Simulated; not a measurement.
# Fe2O4, LDA: a self-consistent calculation at fixed positions

Program: an electronic-structure code (development build), plane waves with its own PAW datasets. The cell is a known structure type with other elements put in, at an estimated volume. It was generated, and needn't be a real material.

## Input

Lengths are in Å, energies in eV and positions fractional. Keys for the starting density, mixing and convergence are left out.

```yaml
crystal:
  lattice:
    - [4.276941, 0.0, 0.0]
    - [0.0, 4.938925, 0.0]
    - [0.0, 0.0, 2.344442]
  atoms:
    - { symbol: Fe, position: [0.0, 0.0, 0.0] }
    - { symbol: Fe, position: [0.5, 0.5, 0.5] }
    - { symbol: O, position: [0.1885, 0.3561, 0.0] }
    - { symbol: O, position: [0.8115, 0.6439, 0.0] }
    - { symbol: O, position: [0.6885, 0.1439, 0.5] }
    - { symbol: O, position: [0.3115, 0.8561, 0.5] }
kpoints:
  mp_grid: { grid: [4, 4, 8], shift: [0.5, 0.0, 0.5] }
magnetization:
  spin_polarized: false
scf:
  occupations: { method: fermi_dirac, width: 0.1053 }
  lower_state_search: "off"
hamiltonian:
  pseudopotentials: { kind: paw }
  xc: lda
basis:
  ecutwfc: 420
```

## Result

- Free energy: -11056.2174 eV per cell, -1842.7029 eV per atom (its zero depends on the PAW datasets)
- Energy extrapolated to zero smearing: -11056.1001 eV per cell
- Valence electrons: 56
- k-points at the start of the run: 24
- Spin: not polarised

Electrons near each atom are the smooth valence density's integral over a sphere (radii in Å: Fe 1.40, O 0.95). The spheres may overlap, only waves up to 11 Å⁻¹ are summed, and the values aren't ionic charges.

| Atom | Electrons |
|---|---|
| Fe 1 | 17.10 |
| Fe 2 | 17.10 |
| O 3 | 5.58 |
| O 4 | 5.58 |
| O 5 | 5.58 |
| O 6 | 5.58 |

Long-wave Fourier components of the smooth valence density, as the integral over the cell of the density times exp(-iG·r), in electrons:

| h k l | d, Å | Re | Im |
|---|---|---|---|
| 1 1 0 | 3.233 | 19.2 | 0.00 |
| 1 -1 0 | 3.233 | 19.2 | 0.00 |
| 0 2 0 | 2.470 | 16.5 | 0.00 |
| 1 2 0 | 2.139 | 11.5 | 0.00 |
| 1 -2 0 | 2.139 | -11.5 | 0.00 |
| 2 0 0 | 2.139 | 8.65 | 0.00 |
| 0 1 1 | 2.118 | 9.72 | 0.00 |
| 0 1 -1 | 2.118 | 9.72 | 0.00 |
| 1 0 1 | 2.056 | 21.7 | 0.00 |
| 1 0 -1 | 2.056 | 21.7 | 0.00 |
| 2 1 0 | 1.962 | -6.31 | 0.00 |
| 2 -1 0 | 1.962 | 6.31 | 0.00 |
| 1 1 1 | 1.898 | -7.95 | 0.00 |
| 1 1 -1 | 1.898 | -7.95 | 0.00 |

This state isn't known to be the ground state. Spin polarisation was switched off, and a magnetic state may lie much lower.
